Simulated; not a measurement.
# Fe2N4Tl2, LDA with spin-orbit coupling: a self-consistent calculation at fixed positions

Program: an electronic-structure code (development build), plane waves with its own PAW datasets. The cell is a known structure type with other elements put in, then strained and with its atoms displaced. It was generated, and needn't be a real material.

## Input

Lengths are in Å, energies in eV and positions fractional. Keys for the starting density, mixing and convergence are left out.

```yaml
crystal:
  lattice:
    - [5.478783, -0.092132, -0.034773]
    - [-2.81918, 4.832944, 0.068177]
    - [0.022667, -3.139764, 4.83596]
  atoms:
    - { symbol: Fe, position: [0.364516, 0.747501, 0.10022] }
    - { symbol: Fe, position: [0.628299, 0.269051, 0.898838] }
    - { symbol: "N", position: [0.496116, 0.990109, 0.490594] }
    - { symbol: "N", position: [0.500077, 0.995032, 0.978962] }
    - { symbol: "N", position: [0.995585, 0.498255, 0.002499] }
    - { symbol: "N", position: [0.485647, 0.495251, 0.991022] }
    - { symbol: Tl, position: [0.100151, 0.251448, 0.369389] }
    - { symbol: Tl, position: [0.889635, 0.757713, 0.634337] }
kpoints:
  mp_grid: { grid: [4, 5, 4], shift: [0.0, 0.0, 0.5] }
magnetization:
  noncollinear: true
  spin_orbit: true
scf:
  occupations: { method: fermi_dirac }
hamiltonian:
  pseudopotentials: { kind: paw_fr }
  xc: lda
basis:
  ecutwfc: 420
```

## Result

- Free energy: -32693.3906 eV per cell, -4086.6738 eV per atom (its zero depends on the PAW datasets)
- Energy extrapolated to zero smearing: -32693.2994 eV per cell
- Valence electrons: 78
- k-points at the start of the run: 40
- Spin: spinor wavefunctions, with every site's spin moment under 0.01 μB

Electrons near each atom are the smooth valence density's integral over a sphere (radii in Å: Fe 1.40, N 1.02, Tl 1.40). The spheres may overlap, only waves up to 11 Å⁻¹ are summed, and the values aren't ionic charges.

| Atom | Electrons |
|---|---|
| Fe 1 | 17.97 |
| Fe 2 | 18.13 |
| N 3 | 4.55 |
| N 4 | 5.13 |
| N 5 | 5.10 |
| N 6 | 4.91 |
| Tl 7 | 11.13 |
| Tl 8 | 11.13 |

Long-wave Fourier components of the smooth valence density, as its integral over the cell times exp(-iG·r), in electrons:

| h k l | d, Å | Re | Im |
|---|---|---|---|
| 0 0 1 | 4.869 | 17.5 | 0.70 |
| 1 -1 0 | 4.609 | -15.1 | -0.18 |
| 0 1 -1 | 4.519 | -12.1 | 0.28 |
| 1 0 0 | 4.462 | -11.7 | -0.30 |
| 0 1 0 | 4.041 | -1.40 | 0.29 |
| 1 -1 1 | 3.986 | -0.63 | 0.02 |
| 1 0 -1 | 3.944 | -4.09 | 0.31 |
| 1 -1 -1 | 2.941 | -35.3 | -2.43 |
| 1 0 1 | 2.880 | -34.6 | -1.40 |
| 0 1 -2 | 2.874 | -34.5 | 0.51 |
| 1 -2 1 | 2.797 | 34.0 | 3.12 |
| 2 -1 0 | 2.738 | 33.3 | 2.45 |
| 1 1 -1 | 2.717 | 33.5 | -0.08 |
| 0 1 1 | 2.517 | -3.25 | -0.31 |

This state isn't known to be the ground state.
